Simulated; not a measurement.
# Ge16Hf8, BLYP: a self-consistent calculation at fixed positions

Program: an electronic-structure code (development build), plane waves with its own PAW datasets. The cell is a slab in vacuum. It was generated, and needn't be a real material.

## Input

Lengths are in Å, energies in eV and positions fractional. Keys for the starting density, mixing and convergence are left out.

```yaml
crystal:
  lattice:
    - [3.820212, 0.0, 0.0]
    - [-0.01667, -3.696699, 0.0]
    - [0.0, 0.0, 44.44100712]
  atoms:
    - { symbol: Ge, position: [0.906113, 0.718232, 0.29022222] }
    - { symbol: Ge, position: [0.229678, 0.716922, 0.45944563] }
    - { symbol: Ge, position: [0.797914, 0.746539, 0.63008805] }
    - { symbol: Ge, position: [0.310926, 0.811141, 0.7897995] }
    - { symbol: Ge, position: [0.883656, 0.180031, 0.25588885] }
    - { symbol: Ge, position: [0.278692, 0.299806, 0.42325027] }
    - { symbol: Ge, position: [0.784989, 0.350687, 0.58757068] }
    - { symbol: Ge, position: [0.363295, 0.246365, 0.75015715] }
    - { symbol: Hf, position: [0.281027, 0.662434, 0.23979022] }
    - { symbol: Hf, position: [0.803905, 0.756619, 0.41054932] }
    - { symbol: Hf, position: [0.345531, 0.749374, 0.56941941] }
    - { symbol: Hf, position: [0.873187, 0.688039, 0.73484675] }
    - { symbol: Hf, position: [0.344807, 0.267761, 0.30740124] }
    - { symbol: Hf, position: [0.825988, 0.183804, 0.46463699] }
    - { symbol: Hf, position: [0.34595, 0.272659, 0.63730455] }
    - { symbol: Hf, position: [0.798677, 0.312345, 0.80873521] }
    - { symbol: Ge, position: [0.786037, 0.794801, 0.20179928] }
    - { symbol: Ge, position: [0.40981, 0.683082, 0.35832932] }
    - { symbol: Ge, position: [0.832523, 0.763943, 0.53301063] }
    - { symbol: Ge, position: [0.255337, 0.690153, 0.69021508] }
    - { symbol: Ge, position: [0.335445, 0.254477, 0.19126479] }
    - { symbol: Ge, position: [0.759877, 0.18565, 0.36333287] }
    - { symbol: Ge, position: [0.373467, 0.222262, 0.52509032] }
    - { symbol: Ge, position: [0.812825, 0.177247, 0.68933578] }
kpoints:
  mp_grid: { grid: [5, 5, 1], shift: [0.0, 0.5, 0.0] }
magnetization:
  spin_polarized: false
scf:
  occupations: { method: cold, width: 0.1556 }
  lower_state_search: "off"
hamiltonian:
  pseudopotentials: { kind: paw }
  xc: blyp
efield:
  axis: 3
  dipole_correction: true
basis:
  ecutwfc: 420
```

## Result

- Free energy: -194835.6317 eV per cell, -8118.1513 eV per atom (its zero depends on the PAW datasets)
- Energy extrapolated to zero smearing: -194835.6279 eV per cell
- Valence electrons: 432
- k-points at the start of the run: 13
- Spin: not polarised

Electrons near each atom are the smooth valence density's integral over a sphere (radii in Å: Ge 1.40, Hf 1.40). The spheres may overlap, only waves up to 11 Å⁻¹ are summed, and the values aren't ionic charges.

| Atom | Electrons |
|---|---|
| Ge 1 | 13.55 |
| Ge 2 | 13.72 |
| Ge 3 | 13.39 |
| Ge 4 | 13.30 |
| Ge 5 | 13.56 |
| Ge 6 | 13.69 |
| Ge 7 | 13.45 |
| Ge 8 | 13.34 |
| Hf 9 | 24.47 |
| Hf 10 | 24.34 |
| Hf 11 | 24.48 |
| Hf 12 | 24.29 |
| Hf 13 | 24.07 |
| Hf 14 | 24.37 |
| Hf 15 | 24.17 |
| Hf 16 | 23.83 |
| Ge 17 | 13.16 |
| Ge 18 | 13.32 |
| Ge 19 | 13.32 |
| Ge 20 | 13.31 |
| Ge 21 | 13.00 |
| Ge 22 | 13.34 |
| Ge 23 | 13.13 |
| Ge 24 | 13.24 |

Long-wave Fourier components of the smooth valence density, as its integral over the cell times exp(-iG·r), in electrons:

| h k l | d, Å | Re | Im |
|---|---|---|---|
| 0 0 1 | 44.441 | -183 | 1.73 |
| 0 0 2 | 22.221 | -89.7 | 2.77 |
| 0 0 3 | 14.814 | 3.86 | 0.83 |
| 0 0 4 | 11.110 | 49.7 | 3.68 |
| 0 0 5 | 8.888 | 49.4 | -21.6 |
| 0 0 6 | 7.407 | -39.6 | 16.4 |
| 0 0 7 | 6.349 | 1.59 | 0.92 |
| 0 0 8 | 5.555 | -38.2 | 2.08 |
| 0 0 9 | 4.938 | 20.3 | 4.30 |
| 0 0 10 | 4.444 | -1.49 | -20.8 |
| 0 0 11 | 4.040 | 49.8 | -4.32 |
| 1 0 0 | 3.820 | -0.87 | 2.16 |
| 1 0 1 | 3.806 | -12.9 | 0.69 |
| 1 0 -1 | 3.806 | 22.8 | -6.97 |

This state isn't known to be the ground state.
